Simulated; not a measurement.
# Lu2Si4Ru4, PBE: a self-consistent calculation at fixed positions

Program: an electronic-structure code (development build), plane waves with its own PAW datasets. The cell is disordered. It was generated, and needn't be a real material.

## Input

Lengths are in Å, energies in eV and positions fractional. Keys for the starting density, mixing and convergence are left out.

```yaml
crystal:
  lattice:
    - [6.540635, 0.234666, 0.455474]
    - [0.417512, 5.885656, -0.128838]
    - [-0.185373, 0.047358, 4.756673]
  atoms:
    - { symbol: Lu, position: [0.473044, 0.853958, 0.129162] }
    - { symbol: Lu, position: [0.175415, 0.512452, 0.890349] }
    - { symbol: Si, position: [0.981027, 0.589157, 0.397647] }
    - { symbol: Si, position: [0.096243, 0.215125, 0.319872] }
    - { symbol: Si, position: [0.900729, 0.882878, 0.957256] }
    - { symbol: Si, position: [0.715028, 0.654494, 0.708163] }
    - { symbol: Ru, position: [0.814071, 0.987954, 0.452921] }
    - { symbol: Ru, position: [0.548166, 0.416027, 0.377685] }
    - { symbol: Ru, position: [0.37332, 0.098346, 0.64139] }
    - { symbol: Ru, position: [0.731209, 0.268345, 0.89494] }
kpoints:
  mp_grid: { grid: [3, 3, 4], shift: [0.5, 0.0, 0.0] }
magnetization:
  spin_polarized: false
scf:
  occupations: { method: fermi_dirac }
  lower_state_search: "off"
hamiltonian:
  pseudopotentials: { kind: paw }
  xc: pbe
basis:
  ecutwfc: 420
```

## Result

- Free energy: -55520.4756 eV per cell, -5552.0476 eV per atom (its zero depends on the PAW datasets)
- Energy extrapolated to zero smearing: -55520.3152 eV per cell
- Valence electrons: 130
- k-points at the start of the run: 19
- Spin: not polarised

Electrons near each atom are the smooth valence density's integral over a sphere (radii in Å: Lu 1.40, Si 1.40, Ru 1.40). The spheres may overlap, only waves up to 11 Å⁻¹ are summed, and the values aren't ionic charges.

| Atom | Electrons |
|---|---|
| Lu 1 | 23.02 |
| Lu 2 | 23.04 |
| Si 3 | 3.66 |
| Si 4 | 3.45 |
| Si 5 | 3.73 |
| Si 6 | 3.96 |
| Ru 7 | 15.35 |
| Ru 8 | 15.00 |
| Ru 9 | 15.06 |
| Ru 10 | 15.06 |

Long-wave Fourier components of the smooth valence density, as its integral over the cell times exp(-iG·r), in electrons:

| h k l | d, Å | Re | Im |
|---|---|---|---|
| 1 0 0 | 6.521 | -24.4 | 0.72 |
| 0 1 0 | 5.869 | 1.63 | -5.42 |
| 0 0 1 | 4.758 | 9.76 | 2.71 |
| 1 1 0 | 4.610 | -5.10 | 13.0 |
| 1 -1 0 | 4.151 | -21.1 | 16.9 |
| 1 0 1 | 3.905 | 11.5 | 3.21 |
| 1 0 -1 | 3.785 | -9.98 | -29.3 |
| 0 1 -1 | 3.729 | -30.7 | 21.6 |
| 0 1 1 | 3.663 | 0.85 | 0.09 |
| 1 1 1 | 3.325 | -21.8 | -14.0 |
| 1 1 -1 | 3.296 | 11.2 | 1.17 |
| 2 0 0 | 3.261 | -1.58 | 0.72 |
| 1 -1 1 | 3.181 | -24.3 | 12.9 |
| 1 -1 -1 | 3.077 | -36.8 | 29.4 |

This state isn't known to be the ground state.
